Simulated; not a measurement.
# TlS2CrAu, a composed functional: a self-consistent calculation at fixed positions

Program: an electronic-structure code (development build), plane waves with its own PAW datasets. The cell is a crystal's, with a point defect. It was generated, and needn't be a real material.

## Input

Lengths are in Å, energies in eV and positions fractional. Keys for the starting density, mixing and convergence are left out.

```yaml
crystal:
  lattice:
    - [3.726911, 0.016902, -0.003998]
    - [-1.848818, 3.249044, -0.006072]
    - [-1.866832, 1.058132, 7.978173]
  atoms:
    - { symbol: Tl, position: [0.169456, 0.825796, 0.503063] }
    - { symbol: S, position: [0.390715, 0.594461, 0.169556] }
    - { symbol: Cr, position: [0.004959, 0.001489, 0.001572] }
    - { symbol: S, position: [0.631138, 0.406207, 0.834061] }
    - { symbol: Au, position: [0.694119, 0.239205, 0.145383] }
kpoints:
  mp_grid: { grid: [6, 6, 3], shift: [0.5, 0.5, 0.0] }
magnetization:
  spin_polarized: false
scf:
  occupations: { method: fermi_dirac, width: 0.1196 }
  lower_state_search: "off"
hamiltonian:
  pseudopotentials: { kind: paw }
  xc: { exchange: b88, correlation: pbe }
basis:
  ecutwfc: 420
```

## Result

- Free energy: -29868.8124 eV per cell, -5973.7625 eV per atom (its zero depends on the PAW datasets)
- Energy extrapolated to zero smearing: -29868.6829 eV per cell
- Valence electrons: 58
- k-points at the start of the run: 54
- Spin: not polarised

Electrons near each atom are the smooth valence density's integral over a sphere (radii in Å: Tl 1.40, S 1.32, Cr 1.40, Au 1.40). The spheres may overlap, only waves up to 11 Å⁻¹ are summed, and the values aren't ionic charges.

| Atom | Electrons |
|---|---|
| Tl 1 | 11.16 |
| S 2 | 6.29 |
| Cr 3 | 13.80 |
| S 4 | 5.33 |
| Au 5 | 18.89 |

Long-wave Fourier components of the smooth valence density, as its integral over the cell times exp(-iG·r), in electrons:

| h k l | d, Å | Re | Im |
|---|---|---|---|
| 0 0 1 | 7.979 | 17.4 | -13.8 |
| 0 0 2 | 3.989 | 12.3 | -14.1 |
| 0 1 0 | 3.230 | 9.23 | -5.86 |
| 1 0 0 | 3.216 | 4.92 | 5.12 |
| 1 -1 -1 | 3.193 | 5.00 | -5.12 |
| 0 1 1 | 3.139 | -2.37 | -14.6 |
| 1 0 -1 | 3.138 | -4.11 | 9.60 |
| 1 -1 0 | 3.112 | -4.62 | -9.60 |
| 0 1 -1 | 2.867 | 11.2 | -12.1 |
| 1 0 1 | 2.849 | 7.44 | 15.1 |
| 1 -1 -2 | 2.836 | 6.89 | -14.8 |
| 1 0 -2 | 2.693 | 7.31 | -11.5 |
| 0 1 2 | 2.687 | 5.16 | 6.86 |
| 1 -1 1 | 2.674 | 7.67 | 10.5 |

This state isn't known to be the ground state.
